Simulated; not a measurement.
# KF3Hf, r2SCAN: a self-consistent calculation at fixed positions

Program: an electronic-structure code (development build), plane waves with its own PAW datasets. The cell is a known structure type with other elements put in, at an estimated volume. It was generated, and needn't be a real material.

## Input

Lengths are in Å, energies in eV and positions fractional. Keys for the starting density, mixing and convergence are left out.

```yaml
crystal:
  lattice:
    - [4.240227, 0.0, 0.0]
    - [0.0, 4.240227, 0.0]
    - [0.0, 0.0, 4.240227]
  atoms:
    - { symbol: K, position: [0.0, 0.0, 0.0] }
    - { symbol: F, position: [0.0, 0.5, 0.5] }
    - { symbol: F, position: [0.5, 0.0, 0.5] }
    - { symbol: F, position: [0.5, 0.5, 0.0] }
    - { symbol: Hf, position: [0.5, 0.5, 0.5] }
kpoints:
  mp_grid: { grid: [4, 4, 4], shift: [0.5, 0.5, 0.5] }
magnetization:
  spin_polarized: false
scf:
  occupations: { method: fermi_dirac }
  lower_state_search: "off"
hamiltonian:
  pseudopotentials: { kind: paw }
  xc: r2scan
basis:
  ecutwfc: 500
```

## Result

- Free energy: -19708.6820 eV per cell, -3941.7364 eV per atom (its zero depends on the PAW datasets)
- Energy extrapolated to zero smearing: -19708.6300 eV per cell
- Valence electrons: 56
- k-points at the start of the run: 4
- Spin: not polarised

Electrons near each atom are the smooth valence density's integral over a sphere (radii in Å: K 1.40, F 0.96, Hf 1.40). The spheres may overlap, only waves up to 11 Å⁻¹ are summed, and the values aren't ionic charges.

| Atom | Electrons |
|---|---|
| K 1 | 7.85 |
| F 2 | 6.78 |
| F 3 | 6.78 |
| F 4 | 6.78 |
| Hf 5 | 24.37 |

Long-wave Fourier components of the smooth valence density, as its integral over the cell times exp(-iG·r), in electrons:

| h k l | d, Å | Re | Im |
|---|---|---|---|
| 0 0 1 | 4.240 | -20.6 | 0.00 |
| 0 1 0 | 4.240 | -20.6 | 0.00 |
| 1 0 0 | 4.240 | -20.6 | 0.00 |
| 0 1 1 | 2.998 | 17.0 | 0.00 |
| 0 1 -1 | 2.998 | 17.0 | 0.00 |
| 1 0 1 | 2.998 | 17.0 | 0.00 |
| 1 0 -1 | 2.998 | 17.0 | 0.00 |
| 1 1 0 | 2.998 | 17.0 | 0.00 |
| 1 -1 0 | 2.998 | 17.0 | 0.00 |
| 1 1 1 | 2.448 | 3.47 | 0.00 |
| 1 1 -1 | 2.448 | 3.47 | 0.00 |
| 1 -1 1 | 2.448 | 3.47 | 0.00 |
| 1 -1 -1 | 2.448 | 3.47 | 0.00 |
| 0 0 2 | 2.120 | 29.0 | 0.00 |

This state isn't known to be the ground state.
